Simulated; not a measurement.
# Cl2O12N2, PBE: a self-consistent calculation at fixed positions

Program: an electronic-structure code (development build), plane waves with its own PAW datasets. The cell is disordered. It was generated, and needn't be a real material.

## Input

Lengths are in Å, energies in eV and positions fractional. Keys for the starting density, mixing and convergence are left out.

```yaml
crystal:
  lattice:
    - [6.096255, -0.82075, 0.003255]
    - [0.258607, 7.192368, 0.409462]
    - [-1.169893, 1.205213, 5.626258]
  atoms:
    - { symbol: Cl, position: [0.616681, 0.834836, 0.186687] }
    - { symbol: Cl, position: [0.682372, 0.244758, 0.28885] }
    - { symbol: O, position: [0.322143, 0.110868, 0.003888] }
    - { symbol: O, position: [0.433533, 0.249754, 0.63175] }
    - { symbol: O, position: [0.04661, 0.250257, 0.652992] }
    - { symbol: O, position: [0.266161, 0.791876, 0.810023] }
    - { symbol: "N", position: [0.929806, 0.562108, 0.403951] }
    - { symbol: "N", position: [0.930256, 0.066205, 0.007219] }
    - { symbol: O, position: [0.373316, 0.980265, 0.450956] }
    - { symbol: O, position: [0.392963, 0.509034, 0.284855] }
    - { symbol: O, position: [0.119577, 0.263166, 0.269545] }
    - { symbol: O, position: [0.985311, 0.948803, 0.479584] }
    - { symbol: O, position: [0.772349, 0.383872, 0.836925] }
    - { symbol: O, position: [0.171796, 0.7914, 0.183927] }
    - { symbol: O, position: [0.283493, 0.45076, 0.887233] }
    - { symbol: O, position: [0.868212, 0.779094, 0.846076] }
kpoints:
  mp_grid: { grid: [3, 3, 3], shift: [0.0, 0.0, 0.0] }
magnetization:
  spin_polarized: false
scf:
  occupations: { method: fermi_dirac }
  lower_state_search: "off"
hamiltonian:
  pseudopotentials: { kind: paw }
  xc: pbe
basis:
  ecutwfc: 420
```

## Result

- Free energy: -9660.0347 eV per cell, -603.7522 eV per atom (its zero depends on the PAW datasets)
- Energy extrapolated to zero smearing: -9659.5861 eV per cell
- Valence electrons: 96
- k-points at the start of the run: 14
- Spin: not polarised

Electrons near each atom are the smooth valence density's integral over a sphere (radii in Å: Cl 1.28, O 0.95, N 1.02). The spheres may overlap, only waves up to 11 Å⁻¹ are summed, and the values aren't ionic charges.

| Atom | Electrons |
|---|---|
| Cl 1 | 5.75 |
| Cl 2 | 5.73 |
| O 3 | 5.05 |
| O 4 | 5.01 |
| O 5 | 5.03 |
| O 6 | 5.01 |
| N 7 | 3.89 |
| N 8 | 3.89 |
| O 9 | 5.03 |
| O 10 | 5.04 |
| O 11 | 5.04 |
| O 12 | 5.03 |
| O 13 | 5.04 |
| O 14 | 5.03 |
| O 15 | 5.01 |
| O 16 | 5.03 |

Long-wave Fourier components of the smooth valence density, as its integral over the cell times exp(-iG·r), in electrons:

| h k l | d, Å | Re | Im |
|---|---|---|---|
| 0 1 0 | 6.969 | 6.67 | -7.62 |
| 1 0 0 | 5.989 | 5.79 | -12.7 |
| 0 0 1 | 5.559 | 2.02 | -5.05 |
| 0 1 1 | 4.957 | 2.03 | 2.16 |
| 1 -1 0 | 4.643 | 3.22 | -4.55 |
| 1 0 -1 | 4.574 | -1.00 | -4.98 |
| 1 1 0 | 4.448 | 2.45 | 0.06 |
| 1 -1 -1 | 4.302 | -4.39 | 2.45 |
| 0 1 -1 | 3.916 | -4.26 | 7.60 |
| 1 0 1 | 3.709 | -1.65 | 3.42 |
| 0 2 0 | 3.485 | -9.27 | 11.4 |
| 1 1 -1 | 3.477 | 3.14 | 2.95 |
| 1 1 1 | 3.468 | 1.92 | 0.98 |
| 0 2 1 | 3.329 | -8.25 | -5.75 |

This state isn't known to be the ground state.
